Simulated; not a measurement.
# P9Gd2, PBE: a self-consistent calculation at fixed positions

Program: an electronic-structure code (development build), plane waves with its own PAW datasets. The cell is a crystal's, with a point defect. It was generated, and needn't be a real material.

## Input

Lengths are in Å, energies in eV and positions fractional. Keys for the starting density, mixing and convergence are left out.

```yaml
crystal:
  lattice:
    - [4.873056, 0.094893, 0.005876]
    - [0.181892, 9.409262, 0.118435]
    - [-1.150311, 0.043192, 5.243864]
  atoms:
    - { symbol: P, position: [0.25736, 0.246202, 0.893402] }
    - { symbol: P, position: [0.690365, 0.74059, 0.074623] }
    - { symbol: P, position: [0.354287, 0.570094, 0.042835] }
    - { symbol: P, position: [0.661487, 0.082103, 0.965897] }
    - { symbol: P, position: [0.397327, 0.90269, 0.061129] }
    - { symbol: P, position: [0.268032, 0.542217, 0.376608] }
    - { symbol: P, position: [0.783959, 0.011663, 0.590539] }
    - { symbol: P, position: [0.705221, 0.481225, 0.551838] }
    - { symbol: P, position: [0.275976, 0.971887, 0.364518] }
    - { symbol: Gd, position: [0.013858, 0.251151, 0.393928] }
    - { symbol: Gd, position: [0.977289, 0.748015, 0.59392] }
kpoints:
  mp_grid: { grid: [4, 2, 4], shift: [0.5, 0.5, 0.5] }
magnetization:
  spin_polarized: false
scf:
  occupations: { method: fermi_dirac }
  lower_state_search: "off"
hamiltonian:
  pseudopotentials: { kind: paw }
  xc: pbe
basis:
  ecutwfc: 420
```

## Result

- Free energy: -25452.8643 eV per cell, -2313.8968 eV per atom (its zero depends on the PAW datasets)
- Energy extrapolated to zero smearing: -25452.0418 eV per cell
- Valence electrons: 81
- k-points at the start of the run: 16
- Spin: not polarised

Electrons near each atom are the smooth valence density's integral over a sphere (radii in Å: P 1.39, Gd 1.40). The spheres may overlap, only waves up to 11 Å⁻¹ are summed, and the values aren't ionic charges.

| Atom | Electrons |
|---|---|
| P 1 | 4.24 |
| P 2 | 4.77 |
| P 3 | 4.75 |
| P 4 | 4.50 |
| P 5 | 5.23 |
| P 6 | 5.02 |
| P 7 | 4.49 |
| P 8 | 4.41 |
| P 9 | 4.78 |
| Gd 10 | 15.85 |
| Gd 11 | 15.90 |

Long-wave Fourier components of the smooth valence density, as its integral over the cell times exp(-iG·r), in electrons:

| h k l | d, Å | Re | Im |
|---|---|---|---|
| 0 1 0 | 9.402 | 3.14 | 3.38 |
| 0 0 1 | 5.244 | -18.8 | -3.87 |
| 1 0 0 | 4.758 | 19.1 | -1.45 |
| 0 2 0 | 4.701 | -17.2 | -3.20 |
| 0 1 1 | 4.629 | -7.14 | 1.76 |
| 0 1 -1 | 4.532 | 12.9 | -0.14 |
| 1 1 0 | 4.321 | -4.33 | 0.09 |
| 1 -1 0 | 4.173 | 3.22 | 5.00 |
| 1 0 -1 | 3.971 | -19.1 | -4.15 |
| 1 1 -1 | 3.681 | 14.2 | 1.31 |
| 1 -1 -1 | 3.636 | -16.1 | 2.18 |
| 0 2 1 | 3.545 | 12.2 | -3.04 |
| 0 2 -1 | 3.458 | 10.9 | -0.55 |
| 1 2 0 | 3.419 | -23.8 | -0.84 |

This state isn't known to be the ground state.
